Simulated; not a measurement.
# Ir2B6Ta2, r2SCAN: a self-consistent calculation at fixed positions

Program: an electronic-structure code (development build), plane waves with its own PAW datasets. The cell is a known structure type with other elements put in, then strained and with its atoms displaced. It was generated, and needn't be a real material.

## Input

Lengths are in Å, energies in eV and positions fractional. Keys for the starting density, mixing and convergence are left out.

```yaml
crystal:
  lattice:
    - [3.291081, -0.074495, 0.09378]
    - [1.860571, -9.260043, 0.007893]
    - [-0.091929, -0.013244, -3.293071]
  atoms:
    - { symbol: Ir, position: [0.198359, 0.589016, 0.760353] }
    - { symbol: Ir, position: [0.785475, 0.411546, 0.22477] }
    - { symbol: B, position: [0.657217, 0.697299, 0.72413] }
    - { symbol: B, position: [0.346279, 0.305844, 0.244103] }
    - { symbol: Ta, position: [0.928862, 0.142574, 0.749541] }
    - { symbol: Ta, position: [0.063341, 0.857953, 0.255037] }
    - { symbol: B, position: [0.32204, 0.34801, 0.744443] }
    - { symbol: B, position: [0.680464, 0.651159, 0.259319] }
    - { symbol: B, position: [0.512884, 0.955918, 0.754183] }
    - { symbol: B, position: [0.477385, 0.051093, 0.255088] }
kpoints:
  mp_grid: { grid: [6, 2, 6], shift: [0.0, 0.5, 0.5] }
magnetization:
  spin_polarized: false
scf:
  occupations: { method: fermi_dirac, width: 0.0105 }
  lower_state_search: "off"
hamiltonian:
  pseudopotentials: { kind: paw }
  xc: r2scan
basis:
  ecutwfc: 500
```

## Result

- Free energy: -44726.1868 eV per cell, -4472.6187 eV per atom (its zero depends on the PAW datasets)
- Energy extrapolated to zero smearing: -44726.1863 eV per cell
- Valence electrons: 78
- k-points at the start of the run: 36
- Spin: not polarised

Electrons near each atom are the smooth valence density's integral over a sphere (radii in Å: Ir 1.40, B 1.15, Ta 1.40). The spheres may overlap, only waves up to 11 Å⁻¹ are summed, and the values aren't ionic charges.

| Atom | Electrons |
|---|---|
| Ir 1 | 16.79 |
| Ir 2 | 16.80 |
| B 3 | 3.92 |
| B 4 | 3.92 |
| Ta 5 | 11.35 |
| Ta 6 | 11.31 |
| B 7 | 3.40 |
| B 8 | 3.42 |
| B 9 | 3.13 |
| B 10 | 3.12 |

Long-wave Fourier components of the smooth valence density, as its integral over the cell times exp(-iG·r), in electrons:

| h k l | d, Å | Re | Im |
|---|---|---|---|
| 0 1 0 | 9.215 | -11.9 | -0.08 |
| 0 2 0 | 4.608 | 6.52 | -0.14 |
| 0 0 1 | 3.289 | 1.79 | 0.11 |
| 1 1 0 | 3.260 | 12.4 | 0.61 |
| 1 0 0 | 3.208 | 12.6 | 0.56 |
| 0 1 1 | 3.108 | -3.43 | -0.99 |
| 0 1 -1 | 3.088 | -0.49 | -0.93 |
| 0 3 0 | 3.072 | -2.77 | -0.13 |
| 1 2 0 | 2.954 | -9.09 | -0.71 |
| 1 -1 0 | 2.842 | -8.19 | -0.82 |
| 0 2 1 | 2.690 | 26.1 | 0.80 |
| 0 2 -1 | 2.664 | -23.6 | 0.83 |
| 1 3 0 | 2.511 | 6.70 | 0.68 |
| 1 -2 0 | 2.398 | 6.66 | 0.60 |

This state isn't known to be the ground state.
